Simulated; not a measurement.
# F2Ba2Pb2Pd, PBEsol with spin-orbit coupling: a self-consistent calculation at fixed positions

Program: an electronic-structure code (development build), plane waves with its own PAW datasets. The cell is a known structure type with other elements put in, at an estimated volume. It was generated, and needn't be a real material.

## Input

Lengths are in Å, energies in eV and positions fractional. Keys for the starting density, mixing and convergence are left out.

```yaml
crystal:
  lattice:
    - [0.0, 4.538406, 0.0]
    - [4.538406, 0.0, 0.0]
    - [2.269203, 2.269203, -7.699163]
  atoms:
    - { symbol: F, position: [0.75, 0.25, 0.5] }
    - { symbol: F, position: [0.25, 0.75, 0.5] }
    - { symbol: Ba, position: [0.3652, 0.3652, 0.2696] }
    - { symbol: Ba, position: [0.6348, 0.6348, 0.7304] }
    - { symbol: Pb, position: [0.5, 0.0, 0.0] }
    - { symbol: Pb, position: [0.0, 0.5, 0.0] }
    - { symbol: Pd, position: [0.0, 0.0, 0.0], spin: 1, spin_axis: [0.0, 1.0, 0.0] }
kpoints:
  mp_grid: { grid: [4, 4, 3], shift: [0.5, 0.5, 0.0] }
magnetization:
  noncollinear: true
  spin_orbit: true
scf:
  occupations: { method: methfessel_paxton, width: 0.014 }
hamiltonian:
  pseudopotentials: { kind: paw_fr }
  xc: pbesol
basis:
  ecutwfc: 420
```

## Result

- Free energy: -43828.5436 eV per cell, -6261.2205 eV per atom (its zero depends on the PAW datasets)
- Energy extrapolated to zero smearing: -43828.5437 eV per cell
- Valence electrons: 80
- k-points at the start of the run: 24
- Spin: spinor wavefunctions
- Total spin moment of the cell: about (-0.2, 0.2, 0.0) μB

Electrons near each atom are the smooth valence density's integral over a sphere (radii in Å: F 0.96, Ba 1.40, Pb 1.40, Pd 1.40). The spheres may overlap, only waves up to 11 Å⁻¹ are summed, and the values aren't ionic charges. The spin moments are the program's own, under a smooth weight round each atom that overlaps its neighbours', so an atom can show some of a neighbour's spin and they needn't add up to the total.

| Atom | Electrons | Spin moment (x, y, z), μB |
|---|---|---|
| F 1 | 6.63 | 0.00, 0.00, 0.00 |
| F 2 | 6.63 | 0.00, 0.00, 0.00 |
| Ba 3 | 7.47 | -0.01, 0.01, 0.00 |
| Ba 4 | 7.47 | -0.01, 0.01, 0.00 |
| Pb 5 | 12.86 | -0.02, 0.02, 0.00 |
| Pb 6 | 12.86 | -0.02, 0.02, 0.00 |
| Pd 7 | 18.48 | -0.02, 0.02, 0.00 |

Long-wave Fourier components of the smooth valence density, as its integral over the cell times exp(-iG·r), in electrons:

| h k l | d, Å | Re | Im |
|---|---|---|---|
| 0 0 1 | 7.699 | 26.1 | 0.00 |
| 0 1 0 | 4.353 | 6.91 | 0.00 |
| 0 1 1 | 4.353 | 6.91 | 0.00 |
| 1 0 0 | 4.353 | 6.91 | 0.00 |
| 1 0 1 | 4.353 | 6.91 | 0.00 |
| 0 0 2 | 3.850 | 35.2 | 0.00 |
| 0 1 2 | 3.400 | 19.6 | 0.00 |
| 0 1 -1 | 3.400 | 19.6 | 0.00 |
| 1 0 2 | 3.400 | 19.6 | 0.00 |
| 1 0 -1 | 3.400 | 19.6 | 0.00 |
| 1 1 1 | 3.209 | -7.39 | 0.00 |
| 1 -1 0 | 3.209 | -7.39 | 0.00 |
| 1 1 0 | 2.962 | 6.98 | 0.00 |
| 1 1 2 | 2.962 | 6.98 | 0.00 |

This state isn't known to be the ground state.
